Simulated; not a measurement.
# Rb2Nb2O5, a composed functional: a self-consistent calculation at fixed positions

Program: an electronic-structure code (development build), plane waves with its own PAW datasets. The cell is a known structure type with other elements put in, then strained and with its atoms displaced. It was generated, and needn't be a real material.

## Input

Lengths are in Å, energies in eV and positions fractional. Keys for the starting density, mixing and convergence are left out.

```yaml
crystal:
  lattice:
    - [-0.120489, 3.625662, 0.057062]
    - [5.782252, -1.991712, -0.000517]
    - [1.23043, -0.142567, -7.030773]
  atoms:
    - { symbol: Rb, position: [0.589516, 0.180692, 0.17388] }
    - { symbol: Rb, position: [0.408431, 0.83251, 0.830855] }
    - { symbol: Nb, position: [0.872768, 0.69017, 0.415401] }
    - { symbol: Nb, position: [0.165688, 0.280651, 0.590679] }
    - { symbol: O, position: [0.701443, 0.375453, 0.509343] }
    - { symbol: O, position: [0.290838, 0.623854, 0.479376] }
    - { symbol: O, position: [0.966987, 0.001182, 0.50883] }
    - { symbol: O, position: [0.877553, 0.760642, 0.154452] }
    - { symbol: O, position: [0.123226, 0.269371, 0.856818] }
kpoints:
  mp_grid: { grid: [5, 3, 3], shift: [0.5, 0.5, 0.5] }
magnetization:
  spin_polarized: false
scf:
  occupations: { method: fermi_dirac, width: 0.0152 }
  lower_state_search: "off"
hamiltonian:
  pseudopotentials: { kind: paw }
  xc: { exchange: rpbe, correlation: pbe }
basis:
  ecutwfc: 420
```

## Result

- Free energy: -18515.7442 eV per cell, -2057.3049 eV per atom (its zero depends on the PAW datasets)
- Energy extrapolated to zero smearing: -18515.7442 eV per cell
- Valence electrons: 74
- k-points at the start of the run: 23
- Spin: not polarised

Electrons near each atom are the smooth valence density's integral over a sphere (radii in Å: Rb 1.40, Nb 1.40, O 0.95). The spheres may overlap, only waves up to 11 Å⁻¹ are summed, and the values aren't ionic charges.

| Atom | Electrons |
|---|---|
| Rb 1 | 7.52 |
| Rb 2 | 7.52 |
| Nb 3 | 13.13 |
| Nb 4 | 12.71 |
| O 5 | 6.04 |
| O 6 | 6.05 |
| O 7 | 5.87 |
| O 8 | 5.70 |
| O 9 | 5.65 |

Long-wave Fourier components of the smooth valence density, as its integral over the cell times exp(-iG·r), in electrons:

| h k l | d, Å | Re | Im |
|---|---|---|---|
| 0 0 1 | 7.034 | -22.2 | -0.05 |
| 0 1 0 | 5.634 | -2.03 | -0.81 |
| 0 1 1 | 4.803 | 18.8 | 0.96 |
| 0 1 -1 | 4.079 | -0.58 | -0.81 |
| 0 0 2 | 3.517 | 13.3 | 0.24 |
| 1 -1 0 | 3.506 | 7.27 | -0.83 |
| 1 0 0 | 3.389 | 10.0 | -0.25 |
| 1 -1 -1 | 3.245 | 7.72 | 0.17 |
| 0 1 2 | 3.234 | -17.4 | -2.79 |
| 1 0 1 | 3.078 | 5.71 | -0.73 |
| 1 -1 1 | 3.040 | -20.8 | 2.15 |
| 1 0 -1 | 3.028 | -22.5 | -0.11 |
| 0 2 0 | 2.817 | -19.0 | -0.06 |
| 0 1 -2 | 2.783 | 3.91 | 2.18 |

This state isn't known to be the ground state.
